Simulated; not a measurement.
# Se6Gd2Ba2Au2, PBE: a self-consistent calculation at fixed positions

Program: an electronic-structure code (development build), plane waves with its own PAW datasets. The cell is strained, with displaced atoms. It was generated, and needn't be a real material.

## Input

Lengths are in Å, energies in eV and positions fractional. Keys for the starting density, mixing and convergence are left out.

```yaml
crystal:
  lattice:
    - [4.354398, -0.018334, 0.063296]
    - [2.207746, -6.883703, 0.031668]
    - [-0.160148, 3.1e-05, -10.777045]
  atoms:
    - { symbol: Se, position: [0.392849, 0.305527, 0.945897] }
    - { symbol: Se, position: [0.639339, 0.722633, 0.435835] }
    - { symbol: Se, position: [0.638335, 0.709698, 0.044098] }
    - { symbol: Se, position: [0.350539, 0.28086, 0.559998] }
    - { symbol: Gd, position: [0.978448, 0.986478, 0.995028] }
    - { symbol: Gd, position: [0.973431, 0.01076, 0.487949] }
    - { symbol: Ba, position: [0.752009, 0.507922, 0.755109] }
    - { symbol: Ba, position: [0.21372, 0.503778, 0.224485] }
    - { symbol: Se, position: [0.078044, 0.823402, 0.747215] }
    - { symbol: Se, position: [0.904561, 0.14414, 0.244329] }
    - { symbol: Au, position: [0.457589, 0.061689, 0.749549] }
    - { symbol: Au, position: [0.455461, 0.940616, 0.252676] }
kpoints:
  mp_grid: { grid: [4, 3, 2], shift: [0.5, 0.0, 0.0] }
magnetization:
  spin_polarized: false
scf:
  occupations: { method: fermi_dirac }
  lower_state_search: "off"
hamiltonian:
  pseudopotentials: { kind: paw }
  xc: pbe
basis:
  ecutwfc: 420
```

## Result

- Free energy: -89679.7470 eV per cell, -7473.3122 eV per atom (its zero depends on the PAW datasets)
- Energy extrapolated to zero smearing: -89678.8708 eV per cell
- Valence electrons: 190
- k-points at the start of the run: 12
- Spin: not polarised

Electrons near each atom are the smooth valence density's integral over a sphere (radii in Å: Se 1.40, Gd 1.40, Ba 1.40, Au 1.40). The spheres may overlap, only waves up to 11 Å⁻¹ are summed, and the values aren't ionic charges.

| Atom | Electrons |
|---|---|
| Se 1 | 15.04 |
| Se 2 | 15.08 |
| Se 3 | 15.08 |
| Se 4 | 15.07 |
| Gd 5 | 15.78 |
| Gd 6 | 15.78 |
| Ba 7 | 7.38 |
| Ba 8 | 7.35 |
| Se 9 | 15.11 |
| Se 10 | 15.25 |
| Au 11 | 17.84 |
| Au 12 | 17.96 |

Long-wave Fourier components of the smooth valence density, as its integral over the cell times exp(-iG·r), in electrons:

| h k l | d, Å | Re | Im |
|---|---|---|---|
| 0 0 1 | 10.774 | 2.54 | -0.04 |
| 0 1 0 | 6.874 | 49.3 | 2.70 |
| 0 1 1 | 5.796 | 2.20 | -1.66 |
| 0 1 -1 | 5.795 | -11.6 | 6.36 |
| 0 0 2 | 5.387 | -1.36 | 2.39 |
| 0 1 2 | 4.240 | -17.9 | 2.20 |
| 0 1 -2 | 4.240 | -9.64 | -3.49 |
| 1 1 0 | 4.160 | -7.63 | 1.94 |
| 1 0 0 | 4.139 | -13.3 | -1.24 |
| 1 1 -1 | 3.918 | 30.3 | 7.36 |
| 1 0 -1 | 3.901 | -18.0 | 3.46 |
| 1 1 1 | 3.845 | -20.8 | -0.11 |
| 1 0 1 | 3.828 | 13.9 | 0.29 |
| 0 0 3 | 3.591 | 2.90 | -1.25 |

This state isn't known to be the ground state.
